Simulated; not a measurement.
# Rh4Tb2, a composed functional: a self-consistent calculation at fixed positions

Program: an electronic-structure code (development build), plane waves with its own PAW datasets. The cell is disordered. It was generated, and needn't be a real material.

## Input

Lengths are in Å, energies in eV and positions fractional. Keys for the starting density, mixing and convergence are left out.

```yaml
crystal:
  lattice:
    - [5.125612, 0.836805, -0.126789]
    - [-0.325604, 4.648846, -0.433888]
    - [-0.441549, -0.435658, 4.850126]
  atoms:
    - { symbol: Rh, position: [0.864868, 0.725688, 0.020444] }
    - { symbol: Rh, position: [0.345737, 0.628664, 0.070718] }
    - { symbol: Rh, position: [0.648918, 0.201593, 0.937043] }
    - { symbol: Rh, position: [0.118599, 0.089724, 0.903871] }
    - { symbol: Tb, position: [0.314304, 0.16992, 0.445466] }
    - { symbol: Tb, position: [0.780595, 0.510224, 0.470456] }
kpoints:
  mp_grid: { grid: [4, 4, 4], shift: [0.0, 0.0, 0.0] }
magnetization:
  spin_polarized: false
scf:
  occupations: { method: fermi_dirac }
hamiltonian:
  pseudopotentials: { kind: paw }
  xc: { exchange: r2scan, correlation: pbe }
basis:
  ecutwfc: 500
```

## Result

- Free energy: -45559.8056 eV per cell, -7593.3009 eV per atom (its zero depends on the PAW datasets)
- Energy extrapolated to zero smearing: -45559.6845 eV per cell
- Valence electrons: 106
- k-points at the start of the run: 36
- Spin: not polarised

Electrons near each atom are the smooth valence density's integral over a sphere (radii in Å: Rh 1.40, Tb 1.40). The spheres may overlap, only waves up to 11 Å⁻¹ are summed, and the values aren't ionic charges.

| Atom | Electrons |
|---|---|
| Rh 1 | 16.56 |
| Rh 2 | 16.42 |
| Rh 3 | 16.55 |
| Rh 4 | 16.54 |
| Tb 5 | 17.01 |
| Tb 6 | 16.99 |

Long-wave Fourier components of the smooth valence density, as its integral over the cell times exp(-iG·r), in electrons:

| h k l | d, Å | Re | Im |
|---|---|---|---|
| 1 0 0 | 5.139 | 0.22 | 1.70 |
| 0 0 1 | 4.784 | 22.2 | -2.33 |
| 0 1 0 | 4.596 | -3.51 | -8.95 |
| 1 0 -1 | 3.718 | 9.00 | -4.66 |
| 0 1 -1 | 3.625 | -0.66 | 2.28 |
| 1 1 0 | 3.558 | -4.18 | -7.40 |
| 1 0 1 | 3.318 | 0.85 | 6.24 |
| 1 -1 0 | 3.308 | 11.6 | -25.6 |
| 1 1 -1 | 3.186 | 21.7 | 14.4 |
| 0 1 1 | 3.072 | 17.2 | 22.6 |
| 1 -1 1 | 2.780 | -0.35 | 15.4 |
| 1 -1 -1 | 2.665 | -1.70 | 15.0 |
| 1 1 1 | 2.609 | 21.1 | 21.0 |
| 2 0 0 | 2.569 | -23.0 | 11.0 |

This state isn't known to be the ground state.
